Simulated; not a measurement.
# N2Pr, BLYP: a self-consistent calculation at fixed positions

Program: an electronic-structure code (development build), plane waves with its own PAW datasets. The cell is a known structure type with other elements put in, at an estimated volume. It was generated, and needn't be a real material.

## Input

Lengths are in Å, energies in eV and positions fractional. Keys for the starting density, mixing and convergence are left out.

```yaml
crystal:
  lattice:
    - [0.0, 2.790336, 2.790336]
    - [2.790336, 0.0, 2.790336]
    - [2.790336, 2.790336, 0.0]
  atoms:
    - { symbol: "N", position: [0.25, 0.25, 0.25] }
    - { symbol: "N", position: [0.75, 0.75, 0.75] }
    - { symbol: Pr, position: [0.0, 0.0, 0.0] }
kpoints:
  mp_grid: { grid: [6, 6, 6], shift: [0.0, 0.0, 0.0] }
magnetization:
  spin_polarized: false
scf:
  occupations: { method: fermi_dirac }
  lower_state_search: "off"
hamiltonian:
  pseudopotentials: { kind: paw }
  xc: blyp
basis:
  ecutwfc: 420
```

## Result

- Free energy: -7726.0424 eV per cell, -2575.3475 eV per atom (its zero depends on the PAW datasets)
- Energy extrapolated to zero smearing: -7725.9837 eV per cell
- Valence electrons: 23
- k-points at the start of the run: 16
- Spin: not polarised

Electrons near each atom are the smooth valence density's integral over a sphere (radii in Å: N 1.02, Pr 1.40). The spheres may overlap, only waves up to 11 Å⁻¹ are summed, and the values aren't ionic charges.

| Atom | Electrons |
|---|---|
| N 1 | 4.64 |
| N 2 | 4.64 |
| Pr 3 | 10.56 |

Long-wave Fourier components of the smooth valence density, as its integral over the cell times exp(-iG·r), in electrons:

| h k l | d, Å | Re | Im |
|---|---|---|---|
| 0 0 1 | 3.222 | 6.14 | 0.00 |
| 0 1 0 | 3.222 | 6.14 | 0.00 |
| 1 0 0 | 3.222 | 6.14 | 0.00 |
| 1 1 1 | 3.222 | 6.14 | 0.00 |
| 0 1 1 | 2.790 | -1.45 | 0.00 |
| 1 0 1 | 2.790 | -1.45 | 0.00 |
| 1 1 0 | 2.790 | -1.45 | 0.00 |
| 0 1 -1 | 1.973 | 6.18 | 0.00 |
| 1 0 -1 | 1.973 | 6.18 | 0.00 |
| 1 1 2 | 1.973 | 6.18 | 0.00 |
| 1 2 1 | 1.973 | 6.18 | 0.00 |
| 1 -1 0 | 1.973 | 6.18 | 0.00 |
| 2 1 1 | 1.973 | 6.18 | 0.00 |
| 0 1 2 | 1.683 | 1.10 | 0.00 |

This state isn't known to be the ground state.
